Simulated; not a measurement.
# InH3, revPBE: a self-consistent calculation at fixed positions

Program: an electronic-structure code (development build), plane waves with its own PAW datasets. The system is an isolated atom, molecule or cluster in a periodic box.

## Input

Lengths are in Å, energies in eV and positions fractional. Keys for the starting density, mixing and convergence are left out.

```yaml
crystal:
  lattice:
    - [9.770141, 0.0, 0.0]
    - [0.0, 10.032662, 0.0]
    - [0.0, 0.0, 8.988714]
  atoms:
    - { symbol: In, position: [0.471823121, 0.473744868, 0.48359409] }
    - { symbol: H, position: [0.42469264, 0.636963554, 0.454264009] }
    - { symbol: H, position: [0.627208856, 0.413153614, 0.405199444] }
    - { symbol: H, position: [0.372791144, 0.363036446, 0.594800556] }
kpoints:
  mp_grid: { grid: [1, 1, 1], shift: [0.0, 0.0, 0.0] }
magnetization:
  spin_polarized: false
scf:
  occupations: { method: fermi_dirac, width: 0.0704 }
  lower_state_search: "off"
hamiltonian:
  pseudopotentials: { kind: paw }
  xc: revpbe
basis:
  ecutwfc: 420
```

## Result

- Free energy: -5650.1002 eV per cell, -1412.5251 eV per atom (its zero depends on the PAW datasets)
- Energy extrapolated to zero smearing: -5650.1002 eV per cell
- Valence electrons: 16
- k-points at the start of the run: 1
- Spin: not polarised

Electrons near each atom are the smooth valence density's integral over a sphere (radii in Å: In 1.40, H 0.66). The spheres may overlap, only waves up to 11 Å⁻¹ are summed, and the values aren't ionic charges.

| Atom | Electrons |
|---|---|
| In 1 | 11.57 |
| H 2 | 0.65 |
| H 3 | 0.63 |
| H 4 | 0.63 |

Long-wave Fourier components of the smooth valence density, as its integral over the cell times exp(-iG·r), in electrons:

| h k l | d, Å | Re | Im |
|---|---|---|---|
| 0 1 0 | 10.033 | -14.1 | -2.53 |
| 1 0 0 | 9.770 | -14.1 | -2.57 |
| 0 0 1 | 8.989 | -14.5 | -1.52 |
| 1 1 0 | 7.000 | 12.5 | 4.15 |
| 1 -1 0 | 7.000 | 12.7 | 0.05 |
| 0 1 1 | 6.695 | 13.1 | 3.62 |
| 0 1 -1 | 6.695 | 12.6 | 0.73 |
| 1 0 1 | 6.615 | 13.6 | 3.81 |
| 1 0 -1 | 6.615 | 12.4 | 1.00 |
| 1 1 1 | 5.523 | -12.1 | -5.72 |
| 1 1 -1 | 5.523 | -11.0 | -1.88 |
| 1 -1 1 | 5.523 | -12.0 | -0.92 |
| 1 -1 -1 | 5.523 | -11.4 | 0.52 |
| 0 2 0 | 5.016 | 9.74 | 4.14 |

This state isn't known to be the ground state.
